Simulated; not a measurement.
# Yb2GdPtO6, PBE +U: a self-consistent calculation at fixed positions

Program: an electronic-structure code (development build), plane waves with its own PAW datasets. The cell is a known structure type with other elements put in, at an estimated volume. It was generated, and needn't be a real material.

## Input

Lengths are in Å, energies in eV and positions fractional. Keys for the starting density, mixing and convergence are left out.

```yaml
crystal:
  lattice:
    - [0.0, 3.89705062, 3.89705062]
    - [3.89705062, 0.0, 3.89705062]
    - [3.89705062, 3.89705062, 0.0]
  atoms:
    - { symbol: Yb, position: [0.25, 0.25, 0.25] }
    - { symbol: Yb, position: [0.75, 0.75, 0.75] }
    - { symbol: Gd, position: [0.5, 0.5, 0.5] }
    - { symbol: Pt, position: [0.0, 0.0, 0.0] }
    - { symbol: O, position: [0.752, 0.248, 0.248] }
    - { symbol: O, position: [0.248, 0.752, 0.248] }
    - { symbol: O, position: [0.248, 0.752, 0.752] }
    - { symbol: O, position: [0.752, 0.248, 0.752] }
    - { symbol: O, position: [0.248, 0.248, 0.752] }
    - { symbol: O, position: [0.752, 0.752, 0.248] }
kpoints:
  mp_grid: { grid: [4, 4, 4], shift: [0.0, 0.0, 0.0] }
magnetization:
  spin_polarized: true
scf:
  occupations: { method: cold, width: 0.0761 }
hamiltonian:
  pseudopotentials: { kind: paw }
  xc: pbe
  hubbard:
    projectors: all-electron-ortho-atomic
    sites: [{ species: Yb, l: f, u_eff: 6.53 }]
basis:
  ecutwfc: 420
```

## Result

- Free energy: -52851.1889 eV per cell, -5285.1189 eV per atom (its zero depends on the PAW datasets)
- Energy extrapolated to zero smearing: -52851.1877 eV per cell
- Valence electrons: 120
- k-points at the start of the run: 8
- Spin: collinear
- Total spin moment of the cell: about 6.2 μB

Electrons near each atom are the smooth valence density's integral over a sphere (radii in Å: Yb 1.40, Gd 1.40, Pt 1.40, O 0.95). The spheres may overlap, only waves up to 11 Å⁻¹ are summed, and the values aren't ionic charges. The spin moments are the program's own, from other spheres that don't overlap.

| Atom | Electrons | Spin moment, μB |
|---|---|---|
| Yb 1 | 22.05 | -0.04 |
| Yb 2 | 22.05 | -0.04 |
| Gd 3 | 17.40 | 6.23 |
| Pt 4 | 18.14 | -0.07 |
| O 5 | 5.82 | -0.03 |
| O 6 | 5.82 | -0.03 |
| O 7 | 5.82 | -0.03 |
| O 8 | 5.82 | -0.03 |
| O 9 | 5.82 | -0.03 |
| O 10 | 5.82 | -0.03 |

Long-wave Fourier components of the smooth valence density, as its integral over the cell times exp(-iG·r), in electrons:

| h k l | d, Å | Re | Im |
|---|---|---|---|
| 0 0 1 | 4.500 | 0.56 | 0.00 |
| 0 1 0 | 4.500 | 0.56 | 0.00 |
| 1 0 0 | 4.500 | 0.56 | 0.00 |
| 1 1 1 | 4.500 | 0.56 | 0.00 |
| 0 1 1 | 3.897 | -1.72 | 0.00 |
| 1 0 1 | 3.897 | -1.72 | 0.00 |
| 1 1 0 | 3.897 | -1.72 | 0.00 |
| 1 2 1 | 2.756 | 42.5 | 0.00 |
| 2 1 1 | 2.756 | 42.5 | 0.00 |
| 0 1 -1 | 2.756 | 42.5 | 0.00 |
| 1 0 -1 | 2.756 | 42.5 | 0.00 |
| 1 1 2 | 2.756 | 42.5 | 0.00 |
| 1 -1 0 | 2.756 | 42.5 | 0.00 |
| 0 1 2 | 2.350 | -0.04 | 0.00 |

This state isn't known to be the ground state.
